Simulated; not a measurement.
# Be2Li2P2, PBE: a self-consistent calculation at fixed positions

Program: an electronic-structure code (development build), plane waves with its own PAW datasets. The cell is strained, with displaced atoms. It was generated, and needn't be a real material. It carries a charge of +1 e.

## Input

Lengths are in Å, energies in eV and positions fractional. Keys for the starting density, mixing and convergence are left out.

```yaml
crystal:
  lattice:
    - [3.696096, -0.042882, -0.105532]
    - [-0.042882, 3.61449, 0.082672]
    - [-0.175993, 0.13787, 6.129823]
  atoms:
    - { symbol: Be, position: [0.991342, 0.026966, 0.005415], spin: 0.1667 }
    - { symbol: Be, position: [0.482586, 0.423415, 0.027775], spin: 0.1667 }
    - { symbol: Li, position: [0.495422, 0.969254, 0.67174], spin: 0.1667 }
    - { symbol: Li, position: [0.059165, 0.521763, 0.373034], spin: 0.1667 }
    - { symbol: P, position: [0.515105, 0.999433, 0.248313], spin: 0.1667 }
    - { symbol: P, position: [0.055257, 0.506426, 0.76552], spin: 0.1667 }
kpoints:
  mp_grid: { grid: [5, 5, 3], shift: [0.0, 0.5, 0.5] }
magnetization:
  spin_polarized: true
scf:
  occupations: { method: fermi_dirac, width: 0.0451 }
hamiltonian:
  pseudopotentials: { kind: paw }
  xc: pbe
basis:
  ecutwfc: 420
total_charge: 1.0
```

## Result

- Free energy: -2113.9644 eV per cell, -352.3274 eV per atom (its zero depends on the PAW datasets)
- Energy extrapolated to zero smearing: -2113.9583 eV per cell
- Valence electrons: 19
- k-points at the start of the run: 38
- Spin: collinear, with every site's spin moment under 0.01 μB

Electrons near each atom are the smooth valence density's integral over a sphere (radii in Å: Be 1.31, Li 1.40, P 1.39). The spheres may overlap, only waves up to 11 Å⁻¹ are summed, and the values aren't ionic charges.

| Atom | Electrons |
|---|---|
| Be 1 | 1.83 |
| Be 2 | 2.05 |
| Li 3 | 2.74 |
| Li 4 | 2.73 |
| P 5 | 4.46 |
| P 6 | 4.38 |

Long-wave Fourier components of the smooth valence density, as the integral over the cell of the density times exp(-iG·r), in electrons:

| h k l | d, Å | Re | Im |
|---|---|---|---|
| 0 0 1 | 6.118 | 0.34 | 0.10 |
| 1 0 0 | 3.691 | -0.31 | -1.54 |
| 0 1 0 | 3.611 | 0.08 | 0.22 |
| 1 0 -1 | 3.242 | -0.63 | -0.78 |
| 0 1 1 | 3.172 | 0.06 | -1.77 |
| 1 0 1 | 3.084 | 0.17 | 1.18 |
| 0 0 2 | 3.059 | -3.62 | 0.37 |
| 0 1 -1 | 3.051 | 0.62 | -0.13 |
| 1 -1 0 | 2.609 | -5.13 | 1.13 |
| 1 1 0 | 2.554 | -4.79 | 1.19 |
| 1 -1 -1 | 2.465 | 2.54 | -0.13 |
| 1 0 -2 | 2.423 | 0.33 | -2.99 |
| 0 1 2 | 2.387 | -0.91 | -3.53 |
| 1 1 -1 | 2.363 | 1.29 | 0.10 |

This state isn't known to be the ground state.
